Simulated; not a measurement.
# Tl4Pb2Hf2S8, r2SCAN: a self-consistent calculation at fixed positions

Program: an electronic-structure code (development build), plane waves with its own PAW datasets. The cell is strained, with displaced atoms. It was generated, and needn't be a real material.

## Input

Lengths are in Å, energies in eV and positions fractional. Keys for the starting density, mixing and convergence are left out.

```yaml
crystal:
  lattice:
    - [-0.014807, 7.938519, -0.023535]
    - [7.622929, -3.983183, -0.091276]
    - [2.264243, 0.014139, -6.116826]
  atoms:
    - { symbol: Tl, position: [0.63677, 0.491036, 0.789361] }
    - { symbol: Tl, position: [0.125039, 0.486125, 0.735218] }
    - { symbol: Tl, position: [0.347201, 0.473154, 0.222826] }
    - { symbol: Tl, position: [0.866136, 0.50797, 0.294882] }
    - { symbol: Pb, position: [0.599123, 0.965907, 0.723511] }
    - { symbol: Pb, position: [0.380107, 0.031585, 0.275042] }
    - { symbol: Hf, position: [0.10297, 0.971342, 0.753891] }
    - { symbol: Hf, position: [0.888354, 0.985913, 0.245437] }
    - { symbol: S, position: [0.18376, 0.198337, 0.971345] }
    - { symbol: S, position: [0.962589, 0.785759, 0.526003] }
    - { symbol: S, position: [0.831075, 0.818845, 0.005649] }
    - { symbol: S, position: [0.021961, 0.217682, 0.451706] }
    - { symbol: S, position: [0.453937, 0.23373, 0.535583] }
    - { symbol: S, position: [0.261965, 0.778071, 0.974211] }
    - { symbol: S, position: [0.556523, 0.792537, 0.463338] }
    - { symbol: S, position: [0.789545, 0.214078, 0.035591] }
kpoints:
  mp_grid: { grid: [3, 3, 3], shift: [0.5, 0.0, 0.0] }
magnetization:
  spin_polarized: false
scf:
  occupations: { method: fermi_dirac }
  lower_state_search: "off"
hamiltonian:
  pseudopotentials: { kind: paw }
  xc: r2scan
basis:
  ecutwfc: 500
```

## Result

- Free energy: -108401.7897 eV per cell, -6775.1119 eV per atom (its zero depends on the PAW datasets)
- Energy extrapolated to zero smearing: -108401.7891 eV per cell
- Valence electrons: 180
- k-points at the start of the run: 14
- Spin: not polarised

Electrons near each atom are the smooth valence density's integral over a sphere (radii in Å: Tl 1.40, Pb 1.40, Hf 1.40, S 1.32). The spheres may overlap, only waves up to 11 Å⁻¹ are summed, and the values aren't ionic charges.

| Atom | Electrons |
|---|---|
| Tl 1 | 11.24 |
| Tl 2 | 11.25 |
| Tl 3 | 11.31 |
| Tl 4 | 11.22 |
| Pb 5 | 12.01 |
| Pb 6 | 11.90 |
| Hf 7 | 24.10 |
| Hf 8 | 24.28 |
| S 9 | 5.52 |
| S 10 | 5.62 |
| S 11 | 5.71 |
| S 12 | 5.46 |
| S 13 | 5.39 |
| S 14 | 5.37 |
| S 15 | 5.46 |
| S 16 | 5.38 |

Long-wave Fourier components of the smooth valence density, as its integral over the cell times exp(-iG·r), in electrons:

| h k l | d, Å | Re | Im |
|---|---|---|---|
| 0 1 0 | 7.106 | 35.8 | 3.14 |
| 1 -1 0 | 6.947 | 26.7 | -3.32 |
| 1 0 0 | 6.914 | 25.8 | 0.01 |
| 0 0 1 | 6.085 | -1.69 | -0.13 |
| 0 1 1 | 5.758 | -8.37 | -1.24 |
| 1 0 1 | 5.041 | 18.6 | -2.62 |
| 1 -1 -1 | 5.022 | -12.3 | 6.86 |
| 1 -1 1 | 4.234 | 19.4 | -2.46 |
| 1 0 -1 | 4.207 | -12.4 | -0.87 |
| 1 -2 0 | 4.078 | 18.0 | -3.84 |
| 1 1 0 | 4.058 | 11.7 | 5.05 |
| 1 -2 -1 | 4.003 | -16.5 | 4.03 |
| 1 1 1 | 3.999 | 28.4 | 4.34 |
| 0 1 -1 | 3.970 | 5.19 | 0.35 |

This state isn't known to be the ground state.
